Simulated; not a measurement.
# As2K2H4O7, RPBE: a self-consistent calculation at fixed positions

Program: an electronic-structure code (development build), plane waves with its own PAW datasets. The cell is a crystal's, with a point defect. It was generated, and needn't be a real material.

## Input

Lengths are in Å, energies in eV and positions fractional. Keys for the starting density, mixing and convergence are left out.

```yaml
crystal:
  lattice:
    - [0.001198, 5.387819, 3.826523]
    - [0.005499, -5.387812, 3.826514]
    - [5.586642, -0.002234, -3.821618]
  atoms:
    - { symbol: As, position: [0.003279, 0.002314, 0.003588] }
    - { symbol: As, position: [0.751637, 0.247504, 0.498936] }
    - { symbol: K, position: [0.492653, 0.490141, 0.001705] }
    - { symbol: K, position: [0.240181, 0.743614, 0.505082] }
    - { symbol: H, position: [0.00828, 0.648349, 0.916987] }
    - { symbol: H, position: [0.729863, 0.089567, 0.077622] }
    - { symbol: H, position: [0.833588, 0.977356, 0.581504] }
    - { symbol: H, position: [0.398115, 0.256316, 0.422636] }
    - { symbol: O, position: [0.217459, 0.273097, 0.240769] }
    - { symbol: O, position: [0.026993, 0.975409, 0.756593] }
    - { symbol: O, position: [0.724922, 0.283912, 0.253495] }
    - { symbol: O, position: [0.019461, 0.464513, 0.736517] }
    - { symbol: O, position: [0.022008, 0.782978, 0.056627] }
    - { symbol: O, position: [0.731576, 0.969109, 0.936258] }
    - { symbol: O, position: [0.72188, 0.982747, 0.447017] }
kpoints:
  mp_grid: { grid: [4, 4, 3], shift: [0.5, 0.5, 0.5] }
magnetization:
  spin_polarized: false
scf:
  occupations: { method: methfessel_paxton, width: 0.0312 }
  lower_state_search: "off"
hamiltonian:
  pseudopotentials: { kind: paw }
  xc: rpbe
total_charge: 2
basis:
  ecutwfc: 420
```

## Result

- Free energy: -16860.3254 eV per cell, -1124.0217 eV per atom (its zero depends on the PAW datasets)
- Energy extrapolated to zero smearing: -16860.3254 eV per cell
- Valence electrons: 92
- k-points at the start of the run: 24
- Spin: not polarised

Electrons near each atom are the smooth valence density's integral over a sphere (radii in Å: As 1.40, K 1.40, H 0.66, O 0.95). The spheres may overlap, only waves up to 11 Å⁻¹ are summed, and the values aren't ionic charges.

| Atom | Electrons |
|---|---|
| As 1 | 17.35 |
| As 2 | 16.26 |
| K 3 | 7.76 |
| K 4 | 7.76 |
| H 5 | 0.97 |
| H 6 | 0.94 |
| H 7 | 1.04 |
| H 8 | 0.45 |
| O 9 | 5.66 |
| O 10 | 5.72 |
| O 11 | 5.63 |
| O 12 | 5.71 |
| O 13 | 5.98 |
| O 14 | 5.98 |
| O 15 | 6.00 |

Long-wave Fourier components of the smooth valence density, as its integral over the cell times exp(-iG·r), in electrons:

| h k l | d, Å | Re | Im |
|---|---|---|---|
| 0 0 1 | 5.590 | 5.18 | -1.76 |
| 0 1 0 | 5.453 | 16.5 | -10.5 |
| 1 0 0 | 5.451 | 21.8 | 14.4 |
| 1 0 -1 | 5.446 | 9.65 | -16.5 |
| 0 1 -1 | 5.444 | 16.8 | 9.24 |
| 1 -1 0 | 5.388 | 0.49 | 5.51 |
| 1 -1 -1 | 3.881 | 37.7 | -5.12 |
| 1 -1 1 | 3.878 | 32.9 | -5.57 |
| 1 1 -1 | 3.826 | 0.33 | 4.97 |
| 0 1 1 | 3.202 | -2.30 | 11.0 |
| 1 0 1 | 3.201 | 10.3 | 2.08 |
| 1 0 -2 | 3.198 | 5.22 | 17.3 |
| 0 1 -2 | 3.197 | 12.1 | 3.13 |
| 1 1 0 | 3.160 | 29.4 | 14.7 |

This state isn't known to be the ground state.
